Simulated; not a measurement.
# Li2Ge4O8, PBE: a self-consistent calculation at fixed positions

Program: an electronic-structure code (development build), plane waves with its own PAW datasets. The cell is a known structure type with other elements put in, then strained and with its atoms displaced. It was generated, and needn't be a real material.

## Input

Lengths are in Å, energies in eV and positions fractional. Keys for the starting density, mixing and convergence are left out.

```yaml
crystal:
  lattice:
    - [-0.195835, 4.227493, 4.346951]
    - [4.312475, -0.082322, 4.233438]
    - [4.432235, 4.23374, -0.202082]
  atoms:
    - { symbol: Li, position: [0.121472, 0.142414, 0.13034] }
    - { symbol: Li, position: [0.852586, 0.890985, 0.883479] }
    - { symbol: Ge, position: [0.512584, 0.490871, 0.488533] }
    - { symbol: Ge, position: [0.999371, 0.504241, 0.492085] }
    - { symbol: Ge, position: [0.484069, 0.475479, 0.004192] }
    - { symbol: Ge, position: [0.502422, 0.018579, 0.491973] }
    - { symbol: O, position: [0.250055, 0.284005, 0.282066] }
    - { symbol: O, position: [0.282549, 0.731122, 0.749503] }
    - { symbol: O, position: [0.260184, 0.253412, 0.719963] }
    - { symbol: O, position: [0.747398, 0.272665, 0.735623] }
    - { symbol: O, position: [0.713193, 0.253122, 0.269253] }
    - { symbol: O, position: [0.741397, 0.757303, 0.739441] }
    - { symbol: O, position: [0.265795, 0.706294, 0.252129] }
    - { symbol: O, position: [0.753828, 0.732966, 0.287362] }
kpoints:
  mp_grid: { grid: [4, 4, 4], shift: [0.0, 0.5, 0.5] }
magnetization:
  spin_polarized: false
scf:
  occupations: { method: fermi_dirac }
  lower_state_search: "off"
hamiltonian:
  pseudopotentials: { kind: paw }
  xc: pbe
basis:
  ecutwfc: 420
```

## Result

- Free energy: -22128.3700 eV per cell, -1580.5979 eV per atom (its zero depends on the PAW datasets)
- Energy extrapolated to zero smearing: -22128.3123 eV per cell
- Valence electrons: 110
- k-points at the start of the run: 32
- Spin: not polarised

Electrons near each atom are the smooth valence density's integral over a sphere (radii in Å: Li 1.40, Ge 1.40, O 0.95). The spheres may overlap, only waves up to 11 Å⁻¹ are summed, and the values aren't ionic charges.

| Atom | Electrons |
|---|---|
| Li 1 | 2.90 |
| Li 2 | 3.40 |
| Ge 3 | 13.14 |
| Ge 4 | 13.35 |
| Ge 5 | 13.22 |
| Ge 6 | 13.27 |
| O 7 | 5.75 |
| O 8 | 5.59 |
| O 9 | 5.62 |
| O 10 | 5.64 |
| O 11 | 5.68 |
| O 12 | 5.57 |
| O 13 | 5.62 |
| O 14 | 5.65 |

Long-wave Fourier components of the smooth valence density, as its integral over the cell times exp(-iG·r), in electrons:

| h k l | d, Å | Re | Im |
|---|---|---|---|
| 0 0 1 | 5.173 | -25.3 | -2.15 |
| 1 0 0 | 5.161 | -24.0 | 0.27 |
| 0 1 0 | 4.996 | -24.7 | -3.81 |
| 1 1 1 | 4.870 | 25.4 | 1.16 |
| 0 1 1 | 4.461 | 0.25 | 4.47 |
| 1 1 0 | 4.382 | -0.57 | 6.33 |
| 1 0 1 | 4.271 | -0.35 | -1.79 |
| 1 0 -1 | 3.244 | 4.38 | -2.77 |
| 1 -1 0 | 3.114 | 4.40 | -0.53 |
| 0 1 -1 | 3.092 | 4.70 | -1.64 |
| 1 1 2 | 3.057 | -5.31 | 0.24 |
| 2 1 1 | 3.026 | -4.05 | -2.86 |
| 1 2 1 | 3.020 | -4.57 | -5.87 |
| 1 -1 -1 | 2.738 | 19.0 | 2.54 |

This state isn't known to be the ground state.
